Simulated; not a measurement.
# BrF6Cs, r2SCAN: a self-consistent calculation at fixed positions

Program: an electronic-structure code (development build), plane waves with its own PAW datasets. The cell is a crystal's, with a point defect. It was generated, and needn't be a real material.

## Input

Lengths are in Å, energies in eV and positions fractional. Keys for the starting density, mixing and convergence are left out.

```yaml
crystal:
  lattice:
    - [5.140495, 0.014684, 0.004747]
    - [-0.567416, 5.047075, 0.043415]
    - [-0.579191, -0.602672, 4.924908]
  atoms:
    - { symbol: Br, position: [0.085704, 0.815748, 0.690827] }
    - { symbol: F, position: [0.698973, 0.063228, 0.807891] }
    - { symbol: F, position: [0.813681, 0.699104, 0.070222] }
    - { symbol: F, position: [0.903526, 0.189829, 0.297955] }
    - { symbol: F, position: [0.309846, 0.89996, 0.201166] }
    - { symbol: F, position: [0.181418, 0.289137, 0.92478] }
    - { symbol: Cs, position: [0.513366, 0.502985, 0.503626] }
    - { symbol: F, position: [0.026341, 0.97296, 0.001467] }
kpoints:
  mp_grid: { grid: [4, 4, 4], shift: [0.0, 0.0, 0.5] }
magnetization:
  spin_polarized: false
scf:
  occupations: { method: gaussian, width: 0.239 }
  lower_state_search: "off"
hamiltonian:
  pseudopotentials: { kind: paw }
  xc: r2scan
basis:
  ecutwfc: 500
```

## Result

- Free energy: -13320.2636 eV per cell, -1665.0330 eV per atom (its zero depends on the PAW datasets)
- Energy extrapolated to zero smearing: -13320.1040 eV per cell
- Valence electrons: 58
- k-points at the start of the run: 32
- Spin: not polarised

Electrons near each atom are the smooth valence density's integral over a sphere (radii in Å: Br 1.40, F 0.96, Cs 1.40). The spheres may overlap, only waves up to 11 Å⁻¹ are summed, and the values aren't ionic charges.

| Atom | Electrons |
|---|---|
| Br 1 | 6.22 |
| F 2 | 6.51 |
| F 3 | 6.52 |
| F 4 | 6.51 |
| F 5 | 6.53 |
| F 6 | 6.51 |
| Cs 7 | 6.69 |
| F 8 | 6.59 |

Long-wave Fourier components of the smooth valence density, as its integral over the cell times exp(-iG·r), in electrons:

| h k l | d, Å | Re | Im |
|---|---|---|---|
| 1 0 0 | 5.068 | 10.5 | 0.96 |
| 0 1 0 | 5.017 | 12.1 | 0.61 |
| 0 0 1 | 4.931 | 12.5 | -1.57 |
| 1 -1 0 | 3.804 | 7.95 | 1.21 |
| 1 0 -1 | 3.783 | 11.0 | 0.27 |
| 0 1 -1 | 3.733 | 6.93 | 1.74 |
| 1 1 0 | 3.367 | 6.85 | -2.16 |
| 0 1 1 | 3.334 | 10.4 | 1.23 |
| 1 0 1 | 3.328 | 8.36 | -2.79 |
| 1 -1 -1 | 3.027 | 9.04 | -3.76 |
| 1 1 -1 | 3.014 | 4.53 | 3.87 |
| 1 -1 1 | 2.997 | 4.83 | 0.33 |
| 1 1 1 | 2.594 | -19.7 | -2.84 |
| 2 0 0 | 2.534 | -5.21 | 1.48 |

This state isn't known to be the ground state.
